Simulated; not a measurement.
# YbGe2Pd2, PBE0: a self-consistent calculation at fixed positions

Program: an electronic-structure code (development build), plane waves with its own PAW datasets. The cell is strained, with displaced atoms. It was generated, and needn't be a real material.

## Input

Lengths are in Å, energies in eV and positions fractional. Keys for the starting density, mixing and convergence are left out.

```yaml
crystal:
  lattice:
    - [0.064491, 4.304531, -0.037945]
    - [4.338969, 0.064491, 0.013241]
    - [2.186275, 2.228801, -5.10073]
  atoms:
    - { symbol: Yb, position: [0.997595, 0.003386, 0.000725] }
    - { symbol: Ge, position: [0.389935, 0.385796, 0.238583] }
    - { symbol: Ge, position: [0.623462, 0.60575, 0.753844] }
    - { symbol: Pd, position: [0.744411, 0.259564, 0.485962] }
    - { symbol: Pd, position: [0.245696, 0.746306, 0.499938] }
kpoints:
  mp_grid: { grid: [3, 3, 2], shift: [0, 0, 0] }
magnetization:
  spin_polarized: false
scf:
  occupations: { method: cold, width: 0.1369 }
hamiltonian:
  pseudopotentials: { kind: paw }
  xc: pbe0
basis:
  ecutwfc: 420
```

## Result

The hybrid ran on the mesh above. Its free energy and density were then corrected to a 5×5×4 mesh, by adding the change that a PBE run showed between the two meshes.

- Free energy: -36336.6030 eV per cell, -7267.3206 eV per atom (its zero depends on the PAW datasets)
- Valence electrons: 88
- k-points at the start of the run: 10
- Spin: not polarised

Electrons near each atom are the smooth valence density's integral over a sphere (radii in Å: Yb 1.40, Ge 1.40, Pd 1.40). The spheres may overlap, only waves up to 11 Å⁻¹ are summed, and the values aren't ionic charges.

| Atom | Electrons |
|---|---|
| Yb 1 | 22.04 |
| Ge 2 | 13.18 |
| Ge 3 | 13.14 |
| Pd 4 | 17.47 |
| Pd 5 | 17.47 |

Long-wave Fourier components of the smooth valence density, as its integral over the cell times exp(-iG·r), in electrons:

| h k l | d, Å | Re | Im |
|---|---|---|---|
| 0 0 1 | 5.088 | -8.95 | -1.43 |
| 0 1 0 | 3.999 | 0.68 | -0.84 |
| 1 0 1 | 3.988 | 4.67 | 0.58 |
| 0 1 1 | 3.981 | 3.95 | -1.25 |
| 1 0 0 | 3.938 | 2.35 | 0.97 |
| 1 1 1 | 3.101 | 12.5 | -1.39 |
| 1 -1 0 | 3.010 | 12.4 | -1.90 |
| 1 0 2 | 2.687 | 25.6 | -0.08 |
| 0 1 -1 | 2.680 | 28.0 | -0.34 |
| 0 1 2 | 2.663 | 28.9 | 0.54 |
| 1 1 2 | 2.658 | 35.3 | 1.87 |
| 1 0 -1 | 2.641 | 25.6 | -0.43 |
| 1 1 0 | 2.639 | 38.7 | 0.14 |
| 1 -1 1 | 2.610 | 37.1 | 2.35 |

This state isn't known to be the ground state.
